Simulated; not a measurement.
# O3PbTi, LDA with spin-orbit coupling: a self-consistent calculation at fixed positions

Program: an electronic-structure code (development build), plane waves with its own PAW datasets. The cell matches entry 1521255 of the Crystallography Open Database, at 1.000 times its volume per atom.

## Input

Lengths are in Å, energies in eV and positions fractional. Keys for the starting density, mixing and convergence are left out.

```yaml
crystal:
  lattice:
    - [3.9039, 0.0, 0.0]
    - [0.0, 3.9039, 0.0]
    - [0.0, 0.0, 4.1348]
  atoms:
    - { symbol: O, position: [0.5, 0.0, 0.613] }
    - { symbol: O, position: [0.0, 0.5, 0.613] }
    - { symbol: O, position: [0.5, 0.5, 0.1339] }
    - { symbol: Pb, position: [0.0, 0.0, 0.0] }
    - { symbol: Ti, position: [0.5, 0.5, 0.5281], spin: 1, spin_axis: [0.0, 0.0, 1.0] }
kpoints:
  mp_grid: { grid: [5, 5, 4], shift: [0.5, 0.5, 0.0] }
magnetization:
  noncollinear: true
  spin_orbit: true
scf:
  occupations: { method: fermi_dirac }
hamiltonian:
  pseudopotentials: { kind: paw_fr }
  xc: lda
basis:
  ecutwfc: 420
```

## Result

- Free energy: -15759.1712 eV per cell, -3151.8342 eV per atom (its zero depends on the PAW datasets)
- Energy extrapolated to zero smearing: -15759.1712 eV per cell
- Valence electrons: 44
- k-points at the start of the run: 19
- Spin: spinor wavefunctions, with every site's spin moment under 0.01 μB

Electrons near each atom are the smooth valence density's integral over a sphere (radii in Å: O 0.95, Pb 1.40, Ti 1.40). The spheres may overlap, only waves up to 11 Å⁻¹ are summed, and the values aren't ionic charges.

| Atom | Electrons |
|---|---|
| O 1 | 5.67 |
| O 2 | 5.67 |
| O 3 | 5.77 |
| Pb 4 | 11.86 |
| Ti 5 | 12.57 |

Long-wave Fourier components of the smooth valence density, as its integral over the cell times exp(-iG·r), in electrons:

| h k l | d, Å | Re | Im |
|---|---|---|---|
| 0 0 1 | 4.135 | -3.50 | 4.41 |
| 0 1 0 | 3.904 | -4.33 | 0.00 |
| 1 0 0 | 3.904 | -4.33 | 0.00 |
| 0 1 1 | 2.839 | 11.0 | 2.00 |
| 0 1 -1 | 2.839 | 11.0 | -2.00 |
| 1 0 1 | 2.839 | 11.0 | 2.00 |
| 1 0 -1 | 2.839 | 11.0 | -2.00 |
| 1 1 0 | 2.760 | 9.29 | 0.00 |
| 1 -1 0 | 2.760 | 9.29 | 0.00 |
| 1 1 1 | 2.296 | 7.59 | -6.40 |
| 1 1 -1 | 2.296 | 7.59 | 6.40 |
| 1 -1 1 | 2.296 | 7.59 | -6.40 |
| 1 -1 -1 | 2.296 | 7.59 | 6.40 |
| 0 0 2 | 2.067 | 9.72 | -11.1 |

This state isn't known to be the ground state.
